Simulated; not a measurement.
# RuN4Pr2, r2SCAN: a self-consistent calculation at fixed positions

Program: an electronic-structure code (development build), plane waves with its own PAW datasets. The cell is a stack of two films. It was generated, and needn't be a real material.

## Input

Lengths are in Å, energies in eV and positions fractional. Keys for the starting density, mixing and convergence are left out.

```yaml
crystal:
  lattice:
    - [3.825716, 0.10211, 0.011361]
    - [1.803029, -3.926445, 0.058628]
    - [0.025366, -0.109911, 8.130324]
  atoms:
    - { symbol: Ru, position: [0.072437, 0.401199, 0.259153], spin: 2.0 }
    - { symbol: "N", position: [0.939822, 0.671499, 0.08825] }
    - { symbol: "N", position: [0.342924, 0.826559, 0.210183] }
    - { symbol: "N", position: [0.35624, 0.037725, 0.484594] }
    - { symbol: "N", position: [0.680495, 0.379683, 0.777498] }
    - { symbol: Pr, position: [0.044494, 0.68801, 0.632043], spin: -2.0 }
    - { symbol: Pr, position: [0.392251, 0.03854, 0.915812], spin: 2.0 }
kpoints:
  mp_grid: { grid: [5, 5, 3], shift: [0.0, 0.5, 0.0] }
magnetization:
  spin_polarized: true
scf:
  occupations: { method: cold, width: 0.0248 }
hamiltonian:
  pseudopotentials: { kind: paw }
  xc: r2scan
basis:
  ecutwfc: 500
```

## Result

- Free energy: -21324.7373 eV per cell, -3046.3910 eV per atom (its zero depends on the PAW datasets)
- Energy extrapolated to zero smearing: -21324.7372 eV per cell
- Valence electrons: 62
- k-points at the start of the run: 38
- Spin: collinear
- Total spin moment of the cell: about 1.8 μB

Electrons near each atom are the smooth valence density's integral over a sphere (radii in Å: Ru 1.40, N 1.02, Pr 1.40). The spheres may overlap, only waves up to 11 Å⁻¹ are summed, and the values aren't ionic charges. The spin moments are the program's own, from other spheres that don't overlap.

| Atom | Electrons | Spin moment, μB |
|---|---|---|
| Ru 1 | 15.27 | 0.49 |
| N 2 | 4.86 | -0.17 |
| N 3 | 4.40 | 0.34 |
| N 4 | 4.50 | 0.69 |
| N 5 | 4.72 | 0.02 |
| Pr 6 | 10.38 | -1.93 |
| Pr 7 | 10.43 | 1.96 |

Long-wave Fourier components of the smooth valence density, as its integral over the cell times exp(-iG·r), in electrons:

| h k l | d, Å | Re | Im |
|---|---|---|---|
| 0 0 1 | 8.128 | 2.50 | -3.56 |
| 0 0 2 | 4.064 | -10.2 | -2.99 |
| 0 1 0 | 3.972 | -4.11 | 1.64 |
| 0 1 1 | 3.607 | 0.12 | 5.04 |
| 0 1 -1 | 3.531 | 5.27 | -7.61 |
| 1 0 0 | 3.519 | 8.26 | -12.0 |
| 1 1 0 | 3.373 | -17.4 | -2.57 |
| 1 0 -1 | 3.236 | 2.57 | 10.2 |
| 1 0 1 | 3.223 | -11.4 | -6.53 |
| 1 1 1 | 3.135 | -7.56 | 6.91 |
| 1 1 -1 | 3.096 | 3.06 | -12.9 |
| 0 1 2 | 2.880 | 25.1 | 10.5 |
| 0 1 -2 | 2.803 | 2.29 | -1.34 |
| 0 0 3 | 2.709 | -1.72 | 11.7 |

This state isn't known to be the ground state. An open f shell has many self-consistent states, and a run often ends in a higher one.
